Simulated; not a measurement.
# Zn3Ge, PBE: a self-consistent calculation at fixed positions

Program: an electronic-structure code (development build), plane waves with its own PAW datasets. The system is an isolated atom, molecule or cluster in a periodic box.

## Input

Lengths are in Å, energies in eV and positions fractional. Keys for the starting density, mixing and convergence are left out.

```yaml
crystal:
  lattice:
    - [13.71969, 0.0, 0.0]
    - [0.0, 13.71969, 0.0]
    - [0.0, 0.0, 13.71969]
  atoms:
    - { symbol: Zn, position: [0.550687683, 0.587793658, 0.359648218] }
    - { symbol: Ge, position: [0.5, 0.5, 0.5] }
    - { symbol: Zn, position: [0.413725886, 0.350568825, 0.5] }
    - { symbol: Zn, position: [0.550687683, 0.587793658, 0.640351782] }
kpoints:
  mp_grid: { grid: [1, 1, 1], shift: [0.0, 0.0, 0.0] }
magnetization:
  spin_polarized: false
scf:
  occupations: { method: fermi_dirac }
  lower_state_search: "off"
hamiltonian:
  pseudopotentials: { kind: paw }
  xc: pbe
basis:
  ecutwfc: 420
```

## Result

- Free energy: -14246.7128 eV per cell, -3561.6782 eV per atom (its zero depends on the PAW datasets)
- Energy extrapolated to zero smearing: -14246.6563 eV per cell
- Valence electrons: 50
- k-points at the start of the run: 1
- Spin: not polarised

Electrons near each atom are the smooth valence density's integral over a sphere (radii in Å: Zn 1.40, Ge 1.40). The spheres may overlap, only waves up to 11 Å⁻¹ are summed, and the values aren't ionic charges.

| Atom | Electrons |
|---|---|
| Zn 1 | 10.93 |
| Ge 2 | 12.86 |
| Zn 3 | 10.94 |
| Zn 4 | 10.93 |

Long-wave Fourier components of the smooth valence density, as its integral over the cell times exp(-iG·r), in electrons:

| h k l | d, Å | Re | Im |
|---|---|---|---|
| 0 0 1 | 13.720 | -40.4 | 0.00 |
| 0 1 0 | 13.720 | -40.7 | 2.81 |
| 1 0 0 | 13.720 | -45.9 | 1.28 |
| 0 1 1 | 9.701 | 32.7 | 1.60 |
| 0 1 -1 | 9.701 | 32.7 | 1.60 |
| 1 0 1 | 9.701 | 37.1 | 1.34 |
| 1 0 -1 | 9.701 | 37.1 | 1.34 |
| 1 1 0 | 9.701 | 29.4 | -6.08 |
| 1 -1 0 | 9.701 | 46.1 | 0.86 |
| 1 1 1 | 7.921 | -23.5 | -0.26 |
| 1 1 -1 | 7.921 | -23.5 | -0.26 |
| 1 -1 1 | 7.921 | -37.3 | 1.03 |
| 1 -1 -1 | 7.921 | -37.3 | 1.03 |
| 0 0 2 | 6.860 | 19.9 | 0.00 |

This state isn't known to be the ground state.
